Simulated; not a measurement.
# NiO2H2, a composed functional: a self-consistent calculation at fixed positions

Program: an electronic-structure code (development build), plane waves with its own PAW datasets. The cell matches entry 1548811 of the Crystallography Open Database, at 1.047 times its volume per atom.

## Input

Lengths are in Å, energies in eV and positions fractional. Keys for the starting density, mixing and convergence are left out.

```yaml
crystal:
  lattice:
    - [3.174881, 0.0, 0.0]
    - [-1.587441, 2.749529, 0.0]
    - [0.0, 0.0, 4.676827]
  atoms:
    - { symbol: Ni, position: [0.0, 0.0, 0.0], spin: 2.0 }
    - { symbol: O, position: [0.3333, 0.6667, 0.2153] }
    - { symbol: O, position: [0.6667, 0.3333, 0.7847] }
    - { symbol: H, position: [0.3333, 0.6667, 0.4537] }
    - { symbol: H, position: [0.6667, 0.3333, 0.5463] }
kpoints:
  mp_grid: { grid: [7, 7, 4], shift: [0, 0, 0] }
magnetization:
  spin_polarized: true
scf:
  occupations: { method: fermi_dirac }
hamiltonian:
  pseudopotentials: { kind: paw }
  xc:
    exchange: hjs_pbesol
    correlation: pbesol
    exx: { coeff: 0.266, omega: 0.231 }
basis:
  ecutwfc: 420
```

## Result

- Free energy: -6970.7170 eV per cell, -1394.1434 eV per atom (its zero depends on the PAW datasets)
- Energy extrapolated to zero smearing: -6970.7170 eV per cell
- Valence electrons: 32
- k-points at the start of the run: 60
- Spin: collinear
- Total spin moment of the cell: about 2.0 μB

Electrons near each atom are the smooth valence density's integral over a sphere (radii in Å: Ni 1.38, O 0.95, H 0.66). The spheres may overlap, only waves up to 11 Å⁻¹ are summed, and the values aren't ionic charges. The spin moments are the program's own, from other spheres that don't overlap.

| Atom | Electrons | Spin moment, μB |
|---|---|---|
| Ni 1 | 17.50 | 1.73 |
| O 2 | 5.76 | 0.07 |
| O 3 | 5.76 | 0.07 |
| H 4 | 0.74 | 0.00 |
| H 5 | 0.74 | 0.00 |

Long-wave Fourier components of the smooth valence density, as its integral over the cell times exp(-iG·r), in electrons:

| h k l | d, Å | Re | Im |
|---|---|---|---|
| 0 0 1 | 4.677 | 16.6 | 0.00 |
| 0 1 0 | 2.749 | 8.24 | 0.00 |
| 1 0 0 | 2.749 | 8.24 | 0.00 |
| 1 -1 0 | 2.749 | 8.24 | 0.00 |
| 0 1 1 | 2.370 | 17.9 | 0.00 |
| 0 1 -1 | 2.370 | 4.97 | 0.00 |
| 1 0 1 | 2.370 | 4.97 | 0.00 |
| 1 0 -1 | 2.370 | 17.9 | 0.00 |
| 1 -1 1 | 2.370 | 17.9 | 0.00 |
| 1 -1 -1 | 2.370 | 4.97 | 0.00 |
| 0 0 2 | 2.338 | 5.60 | 0.00 |
| 0 1 2 | 1.781 | 13.1 | 0.00 |
| 0 1 -2 | 1.781 | 10.0 | 0.00 |
| 1 0 2 | 1.781 | 10.0 | 0.00 |

This state isn't known to be the ground state.
